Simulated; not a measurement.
# C2O4, a composed functional: a self-consistent calculation at fixed positions

Program: an electronic-structure code (development build), plane waves with its own PAW datasets. The cell is disordered. It was generated, and needn't be a real material.

## Input

Lengths are in Å, energies in eV and positions fractional. Keys for the starting density, mixing and convergence are left out.

```yaml
crystal:
  lattice:
    - [3.529614, 0.178218, 0.324864]
    - [0.637969, 3.006001, 0.650262]
    - [0.15615, 0.154453, 4.106407]
  atoms:
    - { symbol: C, position: [0.73058, 0.909858, 0.250198] }
    - { symbol: C, position: [0.098074, 0.054497, 0.850717] }
    - { symbol: O, position: [0.021799, 0.288963, 0.372302] }
    - { symbol: O, position: [0.369565, 0.427751, 0.00154] }
    - { symbol: O, position: [0.285202, 0.67753, 0.476599] }
    - { symbol: O, position: [0.610874, 0.112967, 0.666432] }
kpoints:
  mp_grid: { grid: [5, 6, 5], shift: [0.0, 0.5, 0.0] }
magnetization:
  spin_polarized: false
scf:
  occupations: { method: fermi_dirac }
  lower_state_search: "off"
hamiltonian:
  pseudopotentials: { kind: paw }
  xc: { exchange: r2scan, correlation: pbe }
basis:
  ecutwfc: 500
```

## Result

- Free energy: -2749.4074 eV per cell, -458.2346 eV per atom (its zero depends on the PAW datasets)
- Energy extrapolated to zero smearing: -2749.3674 eV per cell
- Valence electrons: 32
- k-points at the start of the run: 75
- Spin: not polarised

Electrons near each atom are the smooth valence density's integral over a sphere (radii in Å: C 1.06, O 0.95). The spheres may overlap, only waves up to 11 Å⁻¹ are summed, and the values aren't ionic charges.

| Atom | Electrons |
|---|---|
| C 1 | 3.20 |
| C 2 | 3.18 |
| O 3 | 5.46 |
| O 4 | 5.45 |
| O 5 | 5.44 |
| O 6 | 5.48 |

Long-wave Fourier components of the smooth valence density, as its integral over the cell times exp(-iG·r), in electrons:

| h k l | d, Å | Re | Im |
|---|---|---|---|
| 0 0 1 | 3.972 | -4.19 | -0.56 |
| 1 0 0 | 3.410 | -1.53 | -4.52 |
| 0 1 0 | 2.947 | 0.09 | -4.43 |
| 1 0 1 | 2.679 | -2.71 | -4.44 |
| 0 1 1 | 2.673 | -0.24 | 1.74 |
| 1 1 0 | 2.564 | 2.71 | 4.69 |
| 1 0 -1 | 2.504 | -1.37 | 3.30 |
| 1 1 1 | 2.447 | -3.86 | 4.06 |
| 0 1 -1 | 2.147 | -2.41 | -4.12 |
| 1 -1 0 | 2.000 | -1.38 | 6.47 |
| 0 0 2 | 1.986 | 2.85 | 1.99 |
| 1 1 -1 | 1.946 | 2.30 | 1.16 |
| 1 -1 -1 | 1.873 | 3.62 | -1.03 |
| 0 1 2 | 1.852 | -4.69 | -0.34 |

This state isn't known to be the ground state.
